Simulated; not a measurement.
# F6Cs2MnK, PBE: a self-consistent calculation at fixed positions

Program: an electronic-structure code (development build), plane waves with its own PAW datasets. The cell is disordered. It was generated, and needn't be a real material.

## Input

Lengths are in Å, energies in eV and positions fractional. Keys for the starting density, mixing and convergence are left out.

```yaml
crystal:
  lattice:
    - [4.927937, 0.635677, -0.285415]
    - [-0.04088, 5.393296, -0.23786]
    - [0.935861, 0.231331, 6.507985]
  atoms:
    - { symbol: F, position: [0.167985, 0.091233, 0.546327] }
    - { symbol: F, position: [0.527304, 0.754521, 0.880094] }
    - { symbol: F, position: [0.019747, 0.464466, 0.496329] }
    - { symbol: F, position: [0.629893, 0.651577, 0.214054] }
    - { symbol: F, position: [0.756506, 0.028819, 0.074316] }
    - { symbol: F, position: [0.315384, 0.726244, 0.217859] }
    - { symbol: Cs, position: [0.042217, 0.635086, 0.897218] }
    - { symbol: Cs, position: [0.621531, 0.178026, 0.710129] }
    - { symbol: Mn, position: [0.9644, 0.940947, 0.32115] }
    - { symbol: K, position: [0.373748, 0.274854, 0.244396] }
kpoints:
  mp_grid: { grid: [4, 4, 3], shift: [0.5, 0.0, 0.0] }
magnetization:
  spin_polarized: false
scf:
  occupations: { method: fermi_dirac }
  lower_state_search: "off"
hamiltonian:
  pseudopotentials: { kind: paw }
  xc: pbe
basis:
  ecutwfc: 420
```

## Result

- Free energy: -21624.4748 eV per cell, -2162.4475 eV per atom (its zero depends on the PAW datasets)
- Energy extrapolated to zero smearing: -21624.2341 eV per cell
- Valence electrons: 84
- k-points at the start of the run: 24
- Spin: not polarised

Electrons near each atom are the smooth valence density's integral over a sphere (radii in Å: F 0.96, Cs 1.40, Mn 1.40, K 1.40). The spheres may overlap, only waves up to 11 Å⁻¹ are summed, and the values aren't ionic charges.

| Atom | Electrons |
|---|---|
| F 1 | 6.68 |
| F 2 | 6.71 |
| F 3 | 6.64 |
| F 4 | 6.66 |
| F 5 | 6.70 |
| F 6 | 6.69 |
| Cs 7 | 6.80 |
| Cs 8 | 6.76 |
| Mn 9 | 14.10 |
| K 10 | 7.99 |

Long-wave Fourier components of the smooth valence density, as its integral over the cell times exp(-iG·r), in electrons:

| h k l | d, Å | Re | Im |
|---|---|---|---|
| 0 0 1 | 6.552 | -1.21 | -18.6 |
| 0 1 0 | 5.357 | 10.3 | 9.02 |
| 1 0 0 | 4.919 | 5.43 | 0.30 |
| 0 1 -1 | 4.190 | -8.80 | 18.2 |
| 1 0 1 | 4.117 | -17.7 | 5.25 |
| 0 1 1 | 4.106 | 4.38 | 6.95 |
| 1 1 0 | 3.870 | 3.61 | 5.42 |
| 1 0 -1 | 3.773 | -13.5 | 12.7 |
| 1 -1 0 | 3.418 | 9.13 | 6.36 |
| 1 1 1 | 3.417 | 7.50 | -5.58 |
| 0 0 2 | 3.276 | -10.3 | 3.34 |
| 1 1 -1 | 3.253 | -4.18 | 14.9 |
| 1 -1 1 | 3.130 | -4.48 | -6.80 |
| 1 -1 -1 | 2.940 | -5.29 | 25.1 |

This state isn't known to be the ground state.
